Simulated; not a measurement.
# Ir4Lu4Si4, PBE: a self-consistent calculation at fixed positions

Program: an electronic-structure code (development build), plane waves with its own PAW datasets. The cell is disordered. It was generated, and needn't be a real material.

## Input

Lengths are in Å, energies in eV and positions fractional. Keys for the starting density, mixing and convergence are left out.

```yaml
crystal:
  lattice:
    - [6.052171, -0.251463, 0.958224]
    - [0.2625, 6.450008, -0.228596]
    - [0.366796, 0.084189, 5.69209]
  atoms:
    - { symbol: Ir, position: [0.084115, 0.667332, 0.48166] }
    - { symbol: Ir, position: [0.059155, 0.907401, 0.139888] }
    - { symbol: Ir, position: [0.400486, 0.685151, 0.037668] }
    - { symbol: Ir, position: [0.664259, 0.475753, 0.729761] }
    - { symbol: Lu, position: [0.656522, 0.74677, 0.373957] }
    - { symbol: Lu, position: [0.005785, 0.518269, 0.955669] }
    - { symbol: Lu, position: [0.76809, 0.214917, 0.335699] }
    - { symbol: Lu, position: [0.363714, 0.184481, 0.920233] }
    - { symbol: Si, position: [0.734769, 0.830997, 0.805901] }
    - { symbol: Si, position: [0.343228, 0.012519, 0.342138] }
    - { symbol: Si, position: [0.381886, 0.395174, 0.348323] }
    - { symbol: Si, position: [0.050766, 0.076366, 0.682014] }
kpoints:
  mp_grid: { grid: [3, 3, 3], shift: [0.0, 0.0, 0.5] }
magnetization:
  spin_polarized: false
scf:
  occupations: { method: fermi_dirac }
  lower_state_search: "off"
hamiltonian:
  pseudopotentials: { kind: paw }
  xc: pbe
basis:
  ecutwfc: 420
```

## Result

- Free energy: -109215.1435 eV per cell, -9101.2620 eV per atom (its zero depends on the PAW datasets)
- Energy extrapolated to zero smearing: -109215.0101 eV per cell
- Valence electrons: 184
- k-points at the start of the run: 14
- Spin: not polarised

Electrons near each atom are the smooth valence density's integral over a sphere (radii in Å: Ir 1.40, Lu 1.40, Si 1.40). The spheres may overlap, only waves up to 11 Å⁻¹ are summed, and the values aren't ionic charges.

| Atom | Electrons |
|---|---|
| Ir 1 | 16.03 |
| Ir 2 | 16.37 |
| Ir 3 | 16.31 |
| Ir 4 | 16.26 |
| Lu 5 | 23.29 |
| Lu 6 | 23.17 |
| Lu 7 | 23.09 |
| Lu 8 | 23.17 |
| Si 9 | 3.72 |
| Si 10 | 3.85 |
| Si 11 | 3.47 |
| Si 12 | 3.33 |

Long-wave Fourier components of the smooth valence density, as its integral over the cell times exp(-iG·r), in electrons:

| h k l | d, Å | Re | Im |
|---|---|---|---|
| 0 1 0 | 6.458 | -19.9 | 14.4 |
| 1 0 0 | 5.984 | 3.50 | 11.9 |
| 0 0 1 | 5.566 | 17.3 | -19.2 |
| 1 0 1 | 4.609 | 18.1 | -45.3 |
| 1 -1 0 | 4.395 | -10.1 | -19.2 |
| 1 1 0 | 4.384 | -5.22 | -1.58 |
| 0 1 -1 | 4.252 | -20.0 | 10.9 |
| 0 1 1 | 4.181 | 10.2 | -32.9 |
| 1 -1 1 | 3.780 | 22.5 | -7.95 |
| 1 1 1 | 3.724 | -15.1 | -22.6 |
| 1 0 -1 | 3.693 | -13.2 | -31.6 |
| 0 2 0 | 3.229 | -25.4 | -28.5 |
| 1 1 -1 | 3.219 | -18.1 | 21.4 |
| 1 -1 -1 | 3.192 | -25.6 | -18.3 |

This state isn't known to be the ground state.
